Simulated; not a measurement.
# S8Sc4Mn2, PBE: a self-consistent calculation at fixed positions

Program: an electronic-structure code (development build), plane waves with its own PAW datasets. The cell is strained, with displaced atoms. It was generated, and needn't be a real material.

## Input

Lengths are in Å, energies in eV and positions fractional. Keys for the starting density, mixing and convergence are left out.

```yaml
crystal:
  lattice:
    - [0.064718, 5.464376, 5.24606]
    - [5.264934, 0.157562, 5.153216]
    - [5.383065, 5.489663, 0.039431]
  atoms:
    - { symbol: S, position: [0.273698, 0.186621, 0.273835] }
    - { symbol: S, position: [0.260334, 0.736155, 0.733687] }
    - { symbol: S, position: [0.289332, 0.259236, 0.709089] }
    - { symbol: S, position: [0.778922, 0.2751, 0.701538] }
    - { symbol: S, position: [0.716851, 0.306512, 0.257246] }
    - { symbol: S, position: [0.748645, 0.786445, 0.7032] }
    - { symbol: S, position: [0.252742, 0.725791, 0.235529] }
    - { symbol: S, position: [0.768614, 0.730477, 0.239177] }
    - { symbol: Sc, position: [0.483759, 0.548888, 0.482121] }
    - { symbol: Sc, position: [0.992737, 0.491903, 0.521692] }
    - { symbol: Sc, position: [0.47039, 0.509307, 0.003596] }
    - { symbol: Sc, position: [0.476344, 0.001665, 0.512046] }
    - { symbol: Mn, position: [0.101469, 0.137449, 0.106053] }
    - { symbol: Mn, position: [0.8253, 0.908622, 0.892181] }
kpoints:
  mp_grid: { grid: [3, 3, 3], shift: [0.5, 0.5, 0.0] }
magnetization:
  spin_polarized: false
scf:
  occupations: { method: fermi_dirac }
  lower_state_search: "off"
hamiltonian:
  pseudopotentials: { kind: paw }
  xc: pbe
basis:
  ecutwfc: 420
```

## Result

- Free energy: -23571.6683 eV per cell, -1683.6906 eV per atom (its zero depends on the PAW datasets)
- Energy extrapolated to zero smearing: -23571.3082 eV per cell
- Valence electrons: 122
- k-points at the start of the run: 14
- Spin: not polarised

Electrons near each atom are the smooth valence density's integral over a sphere (radii in Å: S 1.32, Sc 1.40, Mn 1.40). The spheres may overlap, only waves up to 11 Å⁻¹ are summed, and the values aren't ionic charges.

| Atom | Electrons |
|---|---|
| S 1 | 5.34 |
| S 2 | 5.45 |
| S 3 | 5.44 |
| S 4 | 5.51 |
| S 5 | 5.37 |
| S 6 | 5.36 |
| S 7 | 5.45 |
| S 8 | 5.46 |
| Sc 9 | 9.78 |
| Sc 10 | 9.70 |
| Sc 11 | 9.48 |
| Sc 12 | 9.70 |
| Mn 13 | 14.13 |
| Mn 14 | 14.40 |

Long-wave Fourier components of the smooth valence density, as its integral over the cell times exp(-iG·r), in electrons:

| h k l | d, Å | Re | Im |
|---|---|---|---|
| 1 1 1 | 6.203 | 0.41 | 0.63 |
| 0 0 1 | 6.143 | -2.22 | 0.27 |
| 1 0 0 | 6.108 | -3.18 | 0.38 |
| 0 1 0 | 5.965 | 0.55 | 0.37 |
| 1 0 1 | 5.394 | 1.16 | 1.91 |
| 0 1 1 | 5.289 | 4.69 | 1.53 |
| 1 1 0 | 5.178 | -0.46 | -3.02 |
| 1 1 2 | 3.843 | -22.6 | 0.32 |
| 2 1 1 | 3.784 | -21.2 | -9.28 |
| 1 0 -1 | 3.720 | 22.3 | 2.78 |
| 1 -1 0 | 3.713 | 20.3 | 8.75 |
| 0 1 -1 | 3.689 | 21.4 | -4.03 |
| 1 2 1 | 3.680 | -23.2 | 0.93 |
| 2 1 2 | 3.286 | -32.8 | -6.60 |

This state isn't known to be the ground state.
